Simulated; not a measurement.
# Si2LuRh3, PBE: a self-consistent calculation at fixed positions

Program: an electronic-structure code (development build), plane waves with its own PAW datasets. The cell is a known structure type with other elements put in, then strained and with its atoms displaced. It was generated, and needn't be a real material.

## Input

Lengths are in Å, energies in eV and positions fractional. Keys for the starting density, mixing and convergence are left out.

```yaml
crystal:
  lattice:
    - [5.758586, -0.03502, -0.042254]
    - [-2.909621, 4.686036, 0.193814]
    - [-0.027273, 0.128706, 3.598158]
  atoms:
    - { symbol: Si, position: [0.300875, 0.638612, 0.994188] }
    - { symbol: Si, position: [0.704713, 0.378666, 0.984312] }
    - { symbol: Lu, position: [0.052713, 0.007117, 0.960248] }
    - { symbol: Rh, position: [0.521695, 0.042345, 0.499468] }
    - { symbol: Rh, position: [0.455167, 0.430475, 0.518557] }
    - { symbol: Rh, position: [0.04293, 0.491003, 0.53351] }
kpoints:
  mp_grid: { grid: [4, 4, 5], shift: [0.0, 0.5, 0.0] }
magnetization:
  spin_polarized: false
scf:
  occupations: { method: fermi_dirac }
  lower_state_search: "off"
hamiltonian:
  pseudopotentials: { kind: paw }
  xc: pbe
basis:
  ecutwfc: 420
```

## Result

- Free energy: -35215.9475 eV per cell, -5869.3246 eV per atom (its zero depends on the PAW datasets)
- Energy extrapolated to zero smearing: -35215.8890 eV per cell
- Valence electrons: 84
- k-points at the start of the run: 40
- Spin: not polarised

Electrons near each atom are the smooth valence density's integral over a sphere (radii in Å: Si 1.40, Lu 1.40, Rh 1.40). The spheres may overlap, only waves up to 11 Å⁻¹ are summed, and the values aren't ionic charges.

| Atom | Electrons |
|---|---|
| Si 1 | 4.18 |
| Si 2 | 4.01 |
| Lu 3 | 22.86 |
| Rh 4 | 16.61 |
| Rh 5 | 16.74 |
| Rh 6 | 16.87 |

Long-wave Fourier components of the smooth valence density, as its integral over the cell times exp(-iG·r), in electrons:

| h k l | d, Å | Re | Im |
|---|---|---|---|
| 1 -1 0 | 4.924 | 4.37 | -5.57 |
| 1 0 0 | 4.873 | 4.53 | -12.7 |
| 0 1 0 | 4.659 | 4.55 | -11.1 |
| 0 0 1 | 3.591 | -14.8 | 8.91 |
| 1 -1 -1 | 2.974 | 24.1 | -8.17 |
| 0 1 1 | 2.949 | 25.5 | 7.83 |
| 1 0 1 | 2.927 | 27.7 | 3.81 |
| 2 -1 0 | 2.879 | 6.87 | -5.18 |
| 1 0 -1 | 2.856 | 22.8 | -5.95 |
| 1 -1 1 | 2.834 | 24.7 | -1.82 |
| 0 1 -1 | 2.749 | 22.8 | 5.95 |
| 1 -2 0 | 2.747 | 9.06 | -5.72 |
| 1 1 0 | 2.720 | 5.01 | 6.43 |
| 2 -2 0 | 2.462 | 36.0 | -14.0 |

This state isn't known to be the ground state.
